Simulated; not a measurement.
# GaTb4S8, r2SCAN: a self-consistent calculation at fixed positions

Program: an electronic-structure code (development build), plane waves with its own PAW datasets. The cell is a known structure type with other elements put in, at an estimated volume. It was generated, and needn't be a real material.

## Input

Lengths are in Å, energies in eV and positions fractional. Keys for the starting density, mixing and convergence are left out.

```yaml
crystal:
  lattice:
    - [0.0, 5.194135, 5.194135]
    - [5.194135, 0.0, 5.194135]
    - [5.194135, 5.194135, 0.0]
  atoms:
    - { symbol: Ga, position: [0.0, 0.0, 0.0] }
    - { symbol: Tb, position: [0.60247, 0.60247, 0.60247] }
    - { symbol: Tb, position: [0.19259, 0.60247, 0.60247] }
    - { symbol: Tb, position: [0.60247, 0.60247, 0.19259] }
    - { symbol: Tb, position: [0.60247, 0.19259, 0.60247] }
    - { symbol: S, position: [0.3643, 0.3643, 0.3643] }
    - { symbol: S, position: [0.9071, 0.3643, 0.3643] }
    - { symbol: S, position: [0.3643, 0.3643, 0.9071] }
    - { symbol: S, position: [0.3643, 0.9071, 0.3643] }
    - { symbol: S, position: [0.8646, 0.8646, 0.8646] }
    - { symbol: S, position: [0.4062, 0.8646, 0.8646] }
    - { symbol: S, position: [0.8646, 0.8646, 0.4062] }
    - { symbol: S, position: [0.8646, 0.4062, 0.8646] }
kpoints:
  mp_grid: { grid: [3, 3, 3], shift: [0.0, 0.0, 0.0] }
magnetization:
  spin_polarized: false
scf:
  occupations: { method: fermi_dirac }
  lower_state_search: standard
hamiltonian:
  pseudopotentials: { kind: paw }
  xc: r2scan
basis:
  ecutwfc: 500
```

## Result

- Free energy: -50857.8107 eV per cell, -3912.1393 eV per atom (its zero depends on the PAW datasets)
- Energy extrapolated to zero smearing: -50857.6822 eV per cell
- Valence electrons: 137
- k-points at the start of the run: 4
- Spin: not polarised

Electrons near each atom are the smooth valence density's integral over a sphere (radii in Å: Ga 1.40, Tb 1.40, S 1.32). The spheres may overlap, only waves up to 11 Å⁻¹ are summed, and the values aren't ionic charges.

| Atom | Electrons |
|---|---|
| Ga 1 | 11.81 |
| Tb 2 | 17.10 |
| Tb 3 | 17.10 |
| Tb 4 | 17.10 |
| Tb 5 | 17.10 |
| S 6 | 5.49 |
| S 7 | 5.49 |
| S 8 | 5.49 |
| S 9 | 5.49 |
| S 10 | 5.37 |
| S 11 | 5.37 |
| S 12 | 5.37 |
| S 13 | 5.37 |

Long-wave Fourier components of the smooth valence density, as its integral over the cell times exp(-iG·r), in electrons:

| h k l | d, Å | Re | Im |
|---|---|---|---|
| 0 0 1 | 5.998 | -21.8 | 14.0 |
| 0 1 0 | 5.998 | -21.8 | 14.0 |
| 1 0 0 | 5.998 | -21.8 | 14.0 |
| 1 1 1 | 5.998 | -21.8 | -14.0 |
| 0 1 1 | 5.194 | 23.7 | 0.00 |
| 1 0 1 | 5.194 | 23.7 | 0.00 |
| 1 1 0 | 5.194 | 23.7 | 0.00 |
| 0 1 -1 | 3.673 | 14.4 | 0.00 |
| 1 0 -1 | 3.673 | 14.4 | 0.00 |
| 1 1 2 | 3.673 | 14.4 | 0.00 |
| 1 -1 0 | 3.673 | 14.4 | 0.00 |
| 1 2 1 | 3.673 | 14.4 | 0.00 |
| 2 1 1 | 3.673 | 14.4 | 0.00 |
| 0 1 2 | 3.132 | 19.9 | 16.0 |

This state isn't known to be the ground state.
